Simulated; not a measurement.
# Mn2Mg2Ge2, a composed functional: a self-consistent calculation at fixed positions

Program: an electronic-structure code (development build), plane waves with its own PAW datasets. The cell is a known structure type with other elements put in, at an estimated volume. It was generated, and needn't be a real material.

## Input

Lengths are in Å, energies in eV and positions fractional. Keys for the starting density, mixing and convergence are left out.

```yaml
crystal:
  lattice:
    - [4.006723, 0.0, 0.0]
    - [0.0, 4.006723, 0.0]
    - [0.0, 0.0, 7.051832]
  atoms:
    - { symbol: Mn, position: [0.0, 0.0, 0.0] }
    - { symbol: Mn, position: [0.5, 0.5, 0.0] }
    - { symbol: Mg, position: [0.5, 0.0, 0.668] }
    - { symbol: Mg, position: [0.0, 0.5, 0.332] }
    - { symbol: Ge, position: [0.5, 0.0, 0.1905] }
    - { symbol: Ge, position: [0.0, 0.5, 0.8095] }
kpoints:
  mp_grid: { grid: [3, 3, 2], shift: [0, 0, 0] }
magnetization:
  spin_polarized: false
scf:
  occupations: { method: fermi_dirac }
hamiltonian:
  pseudopotentials: { kind: paw }
  xc: { preset: r2scan0, exx: 0.064 }
basis:
  ecutwfc: 500
```

## Result

The hybrid ran on the mesh above. Its free energy and density were then corrected to a 5×5×3 mesh, by adding the change that an r2SCAN run showed between the two meshes.

- Free energy: -20262.7205 eV per cell, -3377.1201 eV per atom (its zero depends on the PAW datasets)
- Valence electrons: 78
- k-points at the start of the run: 6
- Spin: not polarised

Electrons near each atom are the smooth valence density's integral over a sphere (radii in Å: Mn 1.40, Mg 1.40, Ge 1.40). The spheres may overlap, only waves up to 11 Å⁻¹ are summed, and the values aren't ionic charges.

| Atom | Electrons |
|---|---|
| Mn 1 | 14.70 |
| Mn 2 | 14.70 |
| Mg 3 | 8.68 |
| Mg 4 | 8.68 |
| Ge 5 | 13.21 |
| Ge 6 | 13.21 |

Long-wave Fourier components of the smooth valence density, as its integral over the cell times exp(-iG·r), in electrons:

| h k l | d, Å | Re | Im |
|---|---|---|---|
| 0 0 1 | 7.052 | 28.4 | 0.00 |
| 0 0 2 | 3.526 | -0.47 | 0.00 |
| 0 1 1 | 3.484 | 0.00 | -6.51 |
| 0 1 -1 | 3.484 | 0.00 | 6.51 |
| 1 0 1 | 3.484 | 0.00 | 6.51 |
| 1 0 -1 | 3.484 | 0.00 | -6.51 |
| 1 1 0 | 2.833 | -12.4 | 0.00 |
| 1 -1 0 | 2.833 | -12.4 | 0.00 |
| 0 1 2 | 2.647 | 0.00 | -23.5 |
| 0 1 -2 | 2.647 | 0.00 | 23.5 |
| 1 0 2 | 2.647 | 0.00 | 23.5 |
| 1 0 -2 | 2.647 | 0.00 | -23.5 |
| 1 1 1 | 2.629 | 19.0 | 0.00 |
| 1 1 -1 | 2.629 | 19.0 | 0.00 |

This state isn't known to be the ground state.
